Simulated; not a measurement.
# YPd2Sn, PBE: a self-consistent calculation at fixed positions

Program: an electronic-structure code (development build), plane waves with its own PAW datasets. The cell is strained, with displaced atoms. It was generated, and needn't be a real material.

## Input

Lengths are in Å, energies in eV and positions fractional. Keys for the starting density, mixing and convergence are left out.

```yaml
crystal:
  lattice:
    - [-0.036021, 3.325204, 3.321984]
    - [3.302471, -0.018887, 3.30485]
    - [3.292612, 3.298211, -0.009028]
  atoms:
    - { symbol: "Y", position: [0.502376, 0.516652, 0.50223] }
    - { symbol: Pd, position: [0.252444, 0.251288, 0.258997] }
    - { symbol: Pd, position: [0.713014, 0.731845, 0.787709] }
    - { symbol: Sn, position: [0.978594, 0.997739, 0.01894] }
kpoints:
  mp_grid: { grid: [5, 5, 5], shift: [0.0, 0.0, 0.0] }
magnetization:
  spin_polarized: false
scf:
  occupations: { method: methfessel_paxton, width: 0.0332 }
  lower_state_search: "off"
hamiltonian:
  pseudopotentials: { kind: paw }
  xc: pbe
basis:
  ecutwfc: 420
```

## Result

- Free energy: -23821.7262 eV per cell, -5955.4316 eV per atom (its zero depends on the PAW datasets)
- Energy extrapolated to zero smearing: -23821.7261 eV per cell
- Valence electrons: 61
- k-points at the start of the run: 63
- Spin: not polarised

Electrons near each atom are the smooth valence density's integral over a sphere (radii in Å: Y 1.40, Pd 1.40, Sn 1.40). The spheres may overlap, only waves up to 11 Å⁻¹ are summed, and the values aren't ionic charges.

| Atom | Electrons |
|---|---|
| Y 1 | 9.08 |
| Pd 2 | 17.41 |
| Pd 3 | 17.43 |
| Sn 4 | 12.39 |

Long-wave Fourier components of the smooth valence density, as the integral over the cell of the density times exp(-iG·r), in electrons:

| h k l | d, Å | Re | Im |
|---|---|---|---|
| 1 0 0 | 3.862 | -0.41 | 1.05 |
| 0 1 0 | 3.836 | 1.43 | 0.76 |
| 0 0 1 | 3.821 | 5.44 | -1.44 |
| 1 1 1 | 3.807 | 5.71 | 1.23 |
| 1 0 1 | 3.321 | -10.4 | 0.93 |
| 1 1 0 | 3.318 | -9.81 | -3.39 |
| 0 1 1 | 3.315 | -10.4 | 0.73 |
| 1 -1 0 | 2.363 | 28.6 | 2.13 |
| 1 0 -1 | 2.354 | 27.3 | 6.14 |
| 2 1 1 | 2.350 | 27.8 | 2.69 |
| 0 1 -1 | 2.344 | 27.7 | 4.11 |
| 1 2 1 | 2.336 | 27.9 | 0.63 |
| 1 1 2 | 2.330 | 27.9 | -3.49 |
| 2 0 1 | 2.013 | 4.64 | 1.06 |

This state isn't known to be the ground state.
